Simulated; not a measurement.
# N6FeNbTe, LDA with spin-orbit coupling: a self-consistent calculation at fixed positions

Program: an electronic-structure code (development build), plane waves with its own PAW datasets. The cell is a crystal's, with a point defect. It was generated, and needn't be a real material.

## Input

Lengths are in Å, energies in eV and positions fractional. Keys for the starting density, mixing and convergence are left out.

```yaml
crystal:
  lattice:
    - [2.808465, 4.889116, -0.005559]
    - [-2.809814, 4.889895, -0.002711]
    - [-0.00204, -3.263844, 4.922445]
  atoms:
    - { symbol: "N", position: [0.320812, 0.20479, 0.287936] }
    - { symbol: "N", position: [0.775432, 0.336152, 0.283886] }
    - { symbol: "N", position: [0.127448, 0.798578, 0.269626] }
    - { symbol: "N", position: [0.633917, 0.866261, 0.762209] }
    - { symbol: "N", position: [0.279201, 0.634431, 0.766541] }
    - { symbol: "N", position: [0.813155, 0.225356, 0.728635] }
    - { symbol: Fe, position: [0.99524, 0.978694, 0.017776] }
    - { symbol: Nb, position: [0.542891, 0.521016, 0.5328] }
    - { symbol: Te, position: [0.736722, 0.700644, 0.172689] }
kpoints:
  mp_grid: { grid: [4, 4, 4], shift: [0.0, 0.0, 0.5] }
magnetization:
  noncollinear: true
  spin_orbit: true
scf:
  occupations: { method: fermi_dirac }
hamiltonian:
  pseudopotentials: { kind: paw_fr }
  xc: lda
basis:
  ecutwfc: 420
```

## Result

- Free energy: -17923.7682 eV per cell, -1991.5298 eV per atom (its zero depends on the PAW datasets)
- Energy extrapolated to zero smearing: -17923.6132 eV per cell
- Valence electrons: 75
- k-points at the start of the run: 32
- Spin: spinor wavefunctions, with every site's spin moment under 0.01 μB

Electrons near each atom are the smooth valence density's integral over a sphere (radii in Å: N 1.02, Fe 1.40, Nb 1.40, Te 1.40). The spheres may overlap, only waves up to 11 Å⁻¹ are summed, and the values aren't ionic charges.

| Atom | Electrons |
|---|---|
| N 1 | 4.36 |
| N 2 | 4.62 |
| N 3 | 4.58 |
| N 4 | 4.63 |
| N 5 | 4.40 |
| N 6 | 4.48 |
| Fe 7 | 15.92 |
| Nb 8 | 11.89 |
| Te 9 | 13.75 |

Long-wave Fourier components of the smooth valence density, as its integral over the cell times exp(-iG·r), in electrons:

| h k l | d, Å | Re | Im |
|---|---|---|---|
| 0 0 1 | 4.920 | 7.72 | -10.3 |
| 1 1 -1 | 4.644 | 3.25 | -6.51 |
| 0 1 0 | 4.627 | 1.29 | 13.0 |
| 1 0 0 | 4.623 | 3.21 | 15.2 |
| 1 1 0 | 4.073 | 16.2 | -4.72 |
| 1 0 -1 | 4.068 | 15.6 | 8.99 |
| 0 1 -1 | 4.066 | 15.2 | 7.68 |
| 1 1 -2 | 2.948 | 20.0 | -0.97 |
| 0 1 1 | 2.942 | 19.2 | 6.73 |
| 1 0 1 | 2.939 | 19.9 | -2.24 |
| 1 2 -1 | 2.820 | 15.3 | 5.16 |
| 2 1 -1 | 2.819 | 17.3 | 0.68 |
| 1 -1 0 | 2.809 | 19.2 | -2.83 |
| 1 0 -2 | 2.526 | -2.96 | -2.94 |

This state isn't known to be the ground state.
